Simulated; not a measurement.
# Cu2As2O7, r2SCAN +U: a self-consistent calculation at fixed positions

Program: an electronic-structure code (development build), plane waves with its own PAW datasets. The cell is a slab in vacuum. It was generated, and needn't be a real material.

## Input

Lengths are in Å, energies in eV and positions fractional. Keys for the starting density, mixing and convergence are left out.

```yaml
crystal:
  lattice:
    - [4.772634, 0.0, 0.0]
    - [-1.139083, 5.200142, 0.0]
    - [0.0, 0.0, 21.23246091]
  atoms:
    - { symbol: Cu, position: [0.189166, 0.445949, 0.58844689], spin: 1.0 }
    - { symbol: Cu, position: [0.413647, 0.256836, 0.42565172], spin: -1.0 }
    - { symbol: As, position: [0.660489, 0.04381, 0.56202041], spin: 0.0 }
    - { symbol: As, position: [0.983665, 0.731278, 0.45538946], spin: 0.0 }
    - { symbol: O, position: [0.825634, 0.942772, 0.5000865], spin: 0.0 }
    - { symbol: O, position: [0.880127, 0.180164, 0.59966958], spin: 0.0 }
    - { symbol: O, position: [0.747947, 0.52722, 0.40497134], spin: 0.0 }
    - { symbol: O, position: [0.333049, 0.879669, 0.59168023], spin: 0.0 }
    - { symbol: O, position: [0.147753, 0.517611, 0.4855118], spin: 0.0 }
    - { symbol: O, position: [0.301585, 0.908252, 0.40033042], spin: 0.0 }
    - { symbol: O, position: [0.473328, 0.24722, 0.52768179], spin: 0.0 }
kpoints:
  mp_grid: { grid: [4, 4, 1], shift: [0.0, 0.0, 0.0] }
magnetization:
  spin_polarized: true
scf:
  occupations: { method: fermi_dirac }
hamiltonian:
  pseudopotentials: { kind: paw }
  xc: r2scan
  hubbard:
    projectors: all-electron-ortho-atomic
    sites: [{ species: Cu, l: d, u_eff: 4.24 }]
efield:
  axis: 3
  dipole_correction: true
  amplitude: 0.084
basis:
  ecutwfc: 500
```

## Result

- Free energy: -26956.1355 eV per cell, -2450.5578 eV per atom (its zero depends on the PAW datasets)
- Energy extrapolated to zero smearing: -26956.0965 eV per cell
- Valence electrons: 110
- k-points at the start of the run: 10
- Spin: collinear
- Total spin moment of the cell: about -0.1 μB

Electrons near each atom are the smooth valence density's integral over a sphere (radii in Å: Cu 1.40, As 1.40, O 0.95). The spheres may overlap, only waves up to 11 Å⁻¹ are summed, and the values aren't ionic charges. The spin moments are the program's own, from other spheres that don't overlap.

| Atom | Electrons | Spin moment, μB |
|---|---|---|
| Cu 1 | 18.30 | 0.56 |
| Cu 2 | 18.36 | -0.70 |
| As 3 | 18.08 | 0.00 |
| As 4 | 15.79 | 0.00 |
| O 5 | 5.91 | 0.00 |
| O 6 | 6.39 | 0.03 |
| O 7 | 5.69 | -0.03 |
| O 8 | 5.65 | 0.08 |
| O 9 | 5.78 | 0.06 |
| O 10 | 5.53 | -0.09 |
| O 11 | 5.76 | -0.01 |

Long-wave Fourier components of the smooth valence density, as its integral over the cell times exp(-iG·r), in electrons:

| h k l | d, Å | Re | Im |
|---|---|---|---|
| 0 0 1 | 21.233 | -98.2 | 3.30 |
| 0 0 2 | 10.616 | 66.8 | -4.94 |
| 0 0 3 | 7.077 | -26.2 | 3.97 |
| 0 0 4 | 5.308 | -11.3 | -0.52 |
| 0 1 0 | 5.200 | -0.79 | -13.7 |
| 0 1 1 | 5.051 | 4.56 | 13.1 |
| 0 1 -1 | 5.051 | -4.06 | 10.3 |
| 0 1 2 | 4.670 | -6.11 | -9.01 |
| 0 1 -2 | 4.670 | 8.50 | -2.94 |
| 1 0 0 | 4.662 | -2.65 | -13.7 |
| 1 0 1 | 4.554 | 2.97 | 15.7 |
| 1 0 -1 | 4.554 | 0.98 | 6.64 |
| 1 0 2 | 4.269 | -1.09 | -11.0 |
| 1 0 -2 | 4.269 | 0.98 | 2.19 |

This state isn't known to be the ground state.
